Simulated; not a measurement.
# Pt2Si2Tm, PBE: a self-consistent calculation at fixed positions

Program: an electronic-structure code (development build), plane waves with its own PAW datasets. The cell is strained, with displaced atoms. It was generated, and needn't be a real material.

## Input

Lengths are in Å, energies in eV and positions fractional. Keys for the starting density, mixing and convergence are left out.

```yaml
crystal:
  lattice:
    - [-0.006393, 4.172648, -0.005236]
    - [4.155666, -0.006393, -0.007292]
    - [2.083363, 2.089393, -4.948401]
  atoms:
    - { symbol: Pt, position: [0.76479, 0.240911, 0.517461] }
    - { symbol: Pt, position: [0.216601, 0.676447, 0.57412] }
    - { symbol: Si, position: [0.380567, 0.333263, 0.28099] }
    - { symbol: Si, position: [0.633374, 0.673203, 0.726153] }
    - { symbol: Tm, position: [0.056701, 0.997082, 0.966194] }
kpoints:
  mp_grid: { grid: [5, 5, 4], shift: [0.5, 0.5, 0.5] }
magnetization:
  spin_polarized: true
scf:
  occupations: { method: fermi_dirac }
hamiltonian:
  pseudopotentials: { kind: paw }
  xc: pbe
basis:
  ecutwfc: 420
```

## Result

- Free energy: -39232.5216 eV per cell, -7846.5043 eV per atom (its zero depends on the PAW datasets)
- Energy extrapolated to zero smearing: -39232.3907 eV per cell
- Valence electrons: 67
- k-points at the start of the run: 50
- Spin: collinear
- Total spin moment of the cell: about 1.4 μB

Electrons near each atom are the smooth valence density's integral over a sphere (radii in Å: Pt 1.40, Si 1.40, Tm 1.40). The spheres may overlap, only waves up to 11 Å⁻¹ are summed, and the values aren't ionic charges. The spin moments are the program's own, from other spheres that don't overlap.

| Atom | Electrons | Spin moment, μB |
|---|---|---|
| Pt 1 | 17.45 | 0.00 |
| Pt 2 | 17.48 | 0.00 |
| Si 3 | 3.65 | 0.00 |
| Si 4 | 4.48 | 0.00 |
| Tm 5 | 20.91 | 1.38 |

Long-wave Fourier components of the smooth valence density, as its integral over the cell times exp(-iG·r), in electrons:

| h k l | d, Å | Re | Im |
|---|---|---|---|
| 0 0 1 | 4.942 | -9.68 | 12.4 |
| 1 0 1 | 3.848 | 16.2 | -2.58 |
| 1 0 0 | 3.841 | 18.0 | -5.89 |
| 0 1 1 | 3.836 | 15.0 | 4.18 |
| 0 1 0 | 3.826 | 10.9 | -0.98 |
| 1 -1 0 | 2.949 | -4.53 | -1.42 |
| 1 1 1 | 2.940 | -3.62 | -2.80 |
| 1 0 2 | 2.589 | 12.1 | 2.81 |
| 0 1 2 | 2.586 | 16.6 | 5.19 |
| 1 0 -1 | 2.583 | 7.42 | -9.81 |
| 0 1 -1 | 2.577 | 21.0 | 0.80 |
| 1 -1 -1 | 2.533 | 29.7 | -6.31 |
| 1 -1 1 | 2.532 | 28.9 | -10.6 |
| 1 1 2 | 2.531 | 31.5 | -3.34 |

This state isn't known to be the ground state. An open f shell has many self-consistent states, and a run often ends in a higher one.
